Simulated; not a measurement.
# Pt4Sb4Fe4, r2SCAN: a self-consistent calculation at fixed positions

Program: an electronic-structure code (development build), plane waves with its own PAW datasets. The cell is strained, with displaced atoms. It was generated, and needn't be a real material.

## Input

Lengths are in Å, energies in eV and positions fractional. Keys for the starting density, mixing and convergence are left out.

```yaml
crystal:
  lattice:
    - [6.403982, -0.039069, -0.045673]
    - [-0.039069, 6.367535, -0.030454]
    - [-0.045673, -0.030454, 6.442291]
  atoms:
    - { symbol: Pt, position: [0.994784, 0.002276, 0.977043] }
    - { symbol: Pt, position: [0.493136, 0.009876, 0.505073] }
    - { symbol: Pt, position: [0.488513, 0.498831, 0.998446] }
    - { symbol: Pt, position: [0.992639, 0.513976, 0.495248] }
    - { symbol: Sb, position: [0.387996, 0.359975, 0.365458] }
    - { symbol: Sb, position: [0.159272, 0.633823, 0.86804] }
    - { symbol: Sb, position: [0.879643, 0.137257, 0.635864] }
    - { symbol: Sb, position: [0.613963, 0.855638, 0.132998] }
    - { symbol: Fe, position: [0.62116, 0.627392, 0.620266] }
    - { symbol: Fe, position: [0.876006, 0.378594, 0.108568] }
    - { symbol: Fe, position: [0.124, 0.865704, 0.388182] }
    - { symbol: Fe, position: [0.381021, 0.13137, 0.878513] }
kpoints:
  mp_grid: { grid: [3, 3, 3], shift: [0.0, 0.0, 0.5] }
magnetization:
  spin_polarized: false
scf:
  occupations: { method: fermi_dirac, width: 0.1253 }
  lower_state_search: "off"
hamiltonian:
  pseudopotentials: { kind: paw }
  xc: r2scan
basis:
  ecutwfc: 500
```

## Result

- Free energy: -94076.0744 eV per cell, -7839.6729 eV per atom (its zero depends on the PAW datasets)
- Energy extrapolated to zero smearing: -94075.4406 eV per cell
- Valence electrons: 196
- k-points at the start of the run: 14
- Spin: not polarised

Electrons near each atom are the smooth valence density's integral over a sphere (radii in Å: Pt 1.40, Sb 1.40, Fe 1.40). The spheres may overlap, only waves up to 11 Å⁻¹ are summed, and the values aren't ionic charges.

| Atom | Electrons |
|---|---|
| Pt 1 | 17.07 |
| Pt 2 | 17.12 |
| Pt 3 | 17.28 |
| Pt 4 | 17.03 |
| Sb 5 | 13.12 |
| Sb 6 | 13.16 |
| Sb 7 | 13.13 |
| Sb 8 | 13.07 |
| Fe 9 | 15.21 |
| Fe 10 | 15.14 |
| Fe 11 | 15.23 |
| Fe 12 | 15.26 |

Long-wave Fourier components of the smooth valence density, as its integral over the cell times exp(-iG·r), in electrons:

| h k l | d, Å | Re | Im |
|---|---|---|---|
| 0 0 1 | 6.442 | 0.27 | 3.99 |
| 1 0 0 | 6.403 | -3.71 | -2.33 |
| 0 1 0 | 6.367 | -1.56 | 0.67 |
| 1 0 -1 | 4.574 | -2.35 | -0.11 |
| 0 1 -1 | 4.550 | -2.91 | -9.81 |
| 1 -1 0 | 4.543 | -0.48 | -5.88 |
| 1 0 1 | 4.509 | -0.30 | -2.22 |
| 0 1 1 | 4.507 | -0.30 | -3.31 |
| 1 1 0 | 4.487 | 2.77 | -3.81 |
| 1 -1 -1 | 3.718 | 22.1 | 3.77 |
| 1 1 -1 | 3.711 | 20.1 | -3.52 |
| 1 -1 1 | 3.707 | 16.8 | 10.1 |
| 1 1 1 | 3.653 | 20.3 | 1.91 |
| 0 0 2 | 3.221 | 47.5 | 3.65 |

This state isn't known to be the ground state.
